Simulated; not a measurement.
# Bi2Fe2O6, a composed functional: a self-consistent calculation at fixed positions

Program: an electronic-structure code (development build), plane waves with its own PAW datasets. The cell matches entry 2102917 of the Crystallography Open Database, at 1.019 times its volume per atom.

## Input

Lengths are in Å, energies in eV and positions fractional. Keys for the starting density, mixing and convergence are left out.

```yaml
crystal:
  lattice:
    - [2.823232, 1.62999365, 4.6860632]
    - [-2.823232, 1.62999365, 4.6860632]
    - [0.0, -3.25997724, 4.6860632]
  atoms:
    - { symbol: Bi, position: [0.0, 0.0, 0.0] }
    - { symbol: Bi, position: [0.5, 0.5, 0.5] }
    - { symbol: Fe, position: [0.22236, 0.22236, 0.22236] }
    - { symbol: Fe, position: [0.72236, 0.72236, 0.72236] }
    - { symbol: O, position: [0.40324, 0.52224, 0.93754] }
    - { symbol: O, position: [0.93754, 0.40324, 0.52224] }
    - { symbol: O, position: [0.52224, 0.93754, 0.40324] }
    - { symbol: O, position: [0.43754, 0.02224, 0.90324] }
    - { symbol: O, position: [0.02224, 0.90324, 0.43754] }
    - { symbol: O, position: [0.90324, 0.43754, 0.02224] }
kpoints:
  mp_grid: { grid: [4, 4, 4], shift: [0.0, 0.0, 0.0] }
magnetization:
  spin_polarized: false
scf:
  occupations: { method: gaussian, width: 0.0296 }
  lower_state_search: "off"
hamiltonian:
  pseudopotentials: { kind: paw }
  xc:
    exchange: { pbe: { weight: 1.0, kappa: 0.87, mu: 0.1802 } }
    correlation: lda
basis:
  ecutwfc: 420
```

## Result

- Free energy: -37273.8314 eV per cell, -3727.3831 eV per atom (its zero depends on the PAW datasets)
- Energy extrapolated to zero smearing: -37273.8284 eV per cell
- Valence electrons: 98
- k-points at the start of the run: 13
- Spin: not polarised

Electrons near each atom are the smooth valence density's integral over a sphere (radii in Å: Bi 1.40, Fe 1.40, O 0.95). The spheres may overlap, only waves up to 11 Å⁻¹ are summed, and the values aren't ionic charges.

| Atom | Electrons |
|---|---|
| Bi 1 | 12.57 |
| Bi 2 | 12.57 |
| Fe 3 | 15.95 |
| Fe 4 | 15.95 |
| O 5 | 5.63 |
| O 6 | 5.63 |
| O 7 | 5.63 |
| O 8 | 5.63 |
| O 9 | 5.63 |
| O 10 | 5.63 |

Long-wave Fourier components of the smooth valence density, as its integral over the cell times exp(-iG·r), in electrons:

| h k l | d, Å | Re | Im |
|---|---|---|---|
| 1 0 1 | 4.014 | -10.7 | -15.4 |
| 0 1 1 | 4.014 | -10.7 | -15.4 |
| 1 1 0 | 4.014 | -10.7 | -15.4 |
| 1 2 1 | 2.854 | 27.1 | 8.04 |
| 2 1 1 | 2.854 | 27.1 | 8.04 |
| 1 1 2 | 2.854 | 27.1 | 8.04 |
| 1 -1 0 | 2.823 | 27.0 | 0.00 |
| 0 1 -1 | 2.823 | 27.0 | 0.00 |
| 1 0 -1 | 2.823 | 27.0 | 0.00 |
| 0 2 1 | 2.418 | 8.11 | -6.90 |
| 1 2 0 | 2.418 | -8.11 | 6.90 |
| 2 0 1 | 2.418 | -8.11 | 6.90 |
| 2 1 0 | 2.418 | 8.11 | -6.90 |
| 1 0 2 | 2.418 | 8.11 | -6.90 |

This state isn't known to be the ground state.
